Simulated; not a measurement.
# Se4Ga2Cd, PBEsol: a self-consistent calculation at fixed positions

Program: an electronic-structure code (development build), plane waves with its own PAW datasets. The cell is strained, with displaced atoms. It was generated, and needn't be a real material.

## Input

Lengths are in Å, energies in eV and positions fractional. Keys for the starting density, mixing and convergence are left out.

```yaml
crystal:
  lattice:
    - [-0.013313, 5.642082, 7.4e-05]
    - [5.654987, -0.013313, -0.025684]
    - [2.84483, 2.814316, -5.299935]
  atoms:
    - { symbol: Se, position: [0.386109, 0.37152, 0.72639] }
    - { symbol: Se, position: [0.586978, 0.130384, 0.2792] }
    - { symbol: Se, position: [0.843937, 0.877963, 0.731804] }
    - { symbol: Se, position: [0.125586, 0.649979, 0.219987] }
    - { symbol: Ga, position: [0.79669, 0.275405, 0.454156] }
    - { symbol: Ga, position: [0.505779, 0.549388, 0.963144] }
    - { symbol: Cd, position: [0.004574, 0.01277, 0.031152] }
kpoints:
  mp_grid: { grid: [4, 4, 4], shift: [0.0, 0.0, 0.0] }
magnetization:
  spin_polarized: false
scf:
  occupations: { method: cold, width: 0.0414 }
  lower_state_search: "off"
hamiltonian:
  pseudopotentials: { kind: paw }
  xc: pbesol
basis:
  ecutwfc: 420
```

## Result

- Free energy: -37369.0353 eV per cell, -5338.4336 eV per atom (its zero depends on the PAW datasets)
- Energy extrapolated to zero smearing: -37369.0353 eV per cell
- Valence electrons: 110
- k-points at the start of the run: 36
- Spin: not polarised

Electrons near each atom are the smooth valence density's integral over a sphere (radii in Å: Se 1.40, Ga 1.40, Cd 1.40). The spheres may overlap, only waves up to 11 Å⁻¹ are summed, and the values aren't ionic charges.

| Atom | Electrons |
|---|---|
| Se 1 | 15.17 |
| Se 2 | 15.08 |
| Se 3 | 15.30 |
| Se 4 | 15.46 |
| Ga 5 | 12.41 |
| Ga 6 | 12.38 |
| Cd 7 | 19.19 |

Long-wave Fourier components of the smooth valence density, as its integral over the cell times exp(-iG·r), in electrons:

| h k l | d, Å | Re | Im |
|---|---|---|---|
| 0 0 1 | 5.287 | 13.5 | -3.64 |
| 0 1 1 | 5.005 | 2.35 | 10.6 |
| 1 0 1 | 4.978 | 5.31 | -20.6 |
| 1 0 0 | 4.978 | 4.29 | 10.2 |
| 0 1 0 | 4.968 | 6.30 | -8.13 |
| 1 -1 0 | 4.003 | 15.5 | 1.12 |
| 1 1 1 | 3.985 | 15.4 | -8.50 |
| 1 -1 -1 | 3.202 | 34.4 | -43.9 |
| 1 1 2 | 3.192 | 38.6 | -48.1 |
| 1 -1 1 | 3.182 | 22.1 | 47.8 |
| 1 1 0 | 3.172 | 29.0 | 36.0 |
| 0 1 2 | 3.003 | 10.8 | -10.8 |
| 1 0 2 | 2.989 | 0.15 | -5.91 |
| 1 0 -1 | 2.989 | 7.18 | -4.73 |

This state isn't known to be the ground state.
